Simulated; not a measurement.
# PdPtF6, PBE: a self-consistent calculation at fixed positions

Program: an electronic-structure code (development build), plane waves with its own PAW datasets. The cell is strained, with displaced atoms. It was generated, and needn't be a real material.

## Input

Lengths are in Å, energies in eV and positions fractional. Keys for the starting density, mixing and convergence are left out.

```yaml
crystal:
  lattice:
    - [5.100879, -0.002743, 0.005476]
    - [-2.552815, 4.47446, 0.009085]
    - [0.006771, -2.969124, 4.686978]
  atoms:
    - { symbol: Pd, position: [0.010015, 0.007288, 0.005689] }
    - { symbol: Pt, position: [0.501589, 0.993876, 0.508073] }
    - { symbol: F, position: [0.293317, 0.168442, 0.733558] }
    - { symbol: F, position: [0.553761, 0.847231, 0.749186] }
    - { symbol: F, position: [0.907818, 0.466405, 0.739446] }
    - { symbol: F, position: [0.707611, 0.828535, 0.269499] }
    - { symbol: F, position: [0.415952, 0.124534, 0.253077] }
    - { symbol: F, position: [0.115366, 0.537226, 0.258029] }
kpoints:
  mp_grid: { grid: [4, 5, 4], shift: [0.5, 0.5, 0.0] }
magnetization:
  spin_polarized: false
scf:
  occupations: { method: fermi_dirac }
  lower_state_search: "off"
hamiltonian:
  pseudopotentials: { kind: paw }
  xc: pbe
basis:
  ecutwfc: 420
```

## Result

- Free energy: -24338.7700 eV per cell, -3042.3463 eV per atom (its zero depends on the PAW datasets)
- Energy extrapolated to zero smearing: -24338.6382 eV per cell
- Valence electrons: 78
- k-points at the start of the run: 40
- Spin: not polarised

Electrons near each atom are the smooth valence density's integral over a sphere (radii in Å: Pd 1.40, Pt 1.40, F 0.96). The spheres may overlap, only waves up to 11 Å⁻¹ are summed, and the values aren't ionic charges.

| Atom | Electrons |
|---|---|
| Pd 1 | 16.85 |
| Pt 2 | 17.91 |
| F 3 | 6.76 |
| F 4 | 6.71 |
| F 5 | 6.66 |
| F 6 | 6.75 |
| F 7 | 6.70 |
| F 8 | 6.70 |

Long-wave Fourier components of the smooth valence density, as the integral over the cell of the density times exp(-iG·r), in electrons:

| h k l | d, Å | Re | Im |
|---|---|---|---|
| 0 0 1 | 4.695 | -1.71 | 0.19 |
| 0 1 -1 | 4.257 | -3.40 | -0.59 |
| 1 0 0 | 4.231 | -3.98 | -2.51 |
| 1 -1 0 | 4.230 | -4.90 | 0.95 |
| 0 1 0 | 3.785 | 27.5 | 0.73 |
| 1 -1 1 | 3.750 | 27.0 | -2.39 |
| 1 0 -1 | 3.741 | 26.3 | 0.04 |
| 1 0 1 | 2.762 | 19.8 | -1.72 |
| 0 1 -2 | 2.760 | 21.1 | 0.58 |
| 1 -1 -1 | 2.758 | 18.8 | 0.65 |
| 1 -2 1 | 2.576 | 4.51 | -0.36 |
| 1 1 -1 | 2.573 | 6.84 | -0.14 |
| 2 -1 0 | 2.550 | 4.38 | -0.74 |
| 0 1 1 | 2.389 | 4.09 | -1.25 |

This state isn't known to be the ground state.
